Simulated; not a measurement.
# Fe5Sm, PBE: a self-consistent calculation at fixed positions

Program: an electronic-structure code (development build), plane waves with its own PAW datasets. The cell is a known structure type with other elements put in, at an estimated volume. It was generated, and needn't be a real material.

## Input

Lengths are in Å, energies in eV and positions fractional. Keys for the starting density, mixing and convergence are left out.

```yaml
crystal:
  lattice:
    - [4.99957199, 0.0, 0.0]
    - [-2.4997865, 4.32975978, 0.0]
    - [0.0, 0.0, 4.02241095]
  atoms:
    - { symbol: Fe, position: [0.3333, 0.6667, 0.0] }
    - { symbol: Fe, position: [0.6666, 0.3333, 0.0] }
    - { symbol: Sm, position: [0.0, 0.0, 0.0] }
    - { symbol: Fe, position: [0.5, 0.0, 0.5] }
    - { symbol: Fe, position: [0.5, 0.5, 0.5] }
    - { symbol: Fe, position: [0.0, 0.5, 0.5] }
kpoints:
  mp_grid: { grid: [4, 4, 5], shift: [0.0, 0.0, 0.0] }
magnetization:
  spin_polarized: true
scf:
  occupations: { method: fermi_dirac }
hamiltonian:
  pseudopotentials: { kind: paw }
  xc: pbe
basis:
  ecutwfc: 420
```

## Result

- Free energy: -30646.6829 eV per cell, -5107.7805 eV per atom (its zero depends on the PAW datasets)
- Energy extrapolated to zero smearing: -30646.4841 eV per cell
- Valence electrons: 96
- k-points at the start of the run: 21
- Spin: collinear
- Total spin moment of the cell: about 5.1 μB

Electrons near each atom are the smooth valence density's integral over a sphere (radii in Å: Fe 1.40, Sm 1.40). The spheres may overlap, only waves up to 11 Å⁻¹ are summed, and the values aren't ionic charges. The spin moments are the program's own, from other spheres that don't overlap.

| Atom | Electrons | Spin moment, μB |
|---|---|---|
| Fe 1 | 15.89 | 2.29 |
| Fe 2 | 15.89 | 2.29 |
| Sm 3 | 13.85 | -5.45 |
| Fe 4 | 15.92 | 2.18 |
| Fe 5 | 15.92 | 2.18 |
| Fe 6 | 15.92 | 2.18 |

Long-wave Fourier components of the smooth valence density, as its integral over the cell times exp(-iG·r), in electrons:

| h k l | d, Å | Re | Im |
|---|---|---|---|
| 0 1 0 | 4.330 | -15.4 | 0.00 |
| 1 -1 0 | 4.330 | -15.4 | 0.00 |
| 1 0 0 | 4.330 | -15.4 | 0.00 |
| 0 0 1 | 4.022 | -2.06 | 0.00 |
| 0 1 1 | 2.947 | 8.57 | 0.00 |
| 0 1 -1 | 2.947 | 8.57 | 0.00 |
| 1 0 1 | 2.947 | 8.56 | 0.00 |
| 1 0 -1 | 2.947 | 8.56 | 0.00 |
| 1 -1 1 | 2.947 | 8.56 | 0.00 |
| 1 -1 -1 | 2.947 | 8.56 | 0.00 |
| 1 -2 0 | 2.500 | 17.2 | 0.01 |
| 1 1 0 | 2.500 | 17.2 | 0.01 |
| 2 -1 0 | 2.500 | 17.2 | 0.01 |
| 0 2 0 | 2.165 | 23.8 | 0.00 |

This state isn't known to be the ground state. An open f shell has many self-consistent states, and a run often ends in a higher one.
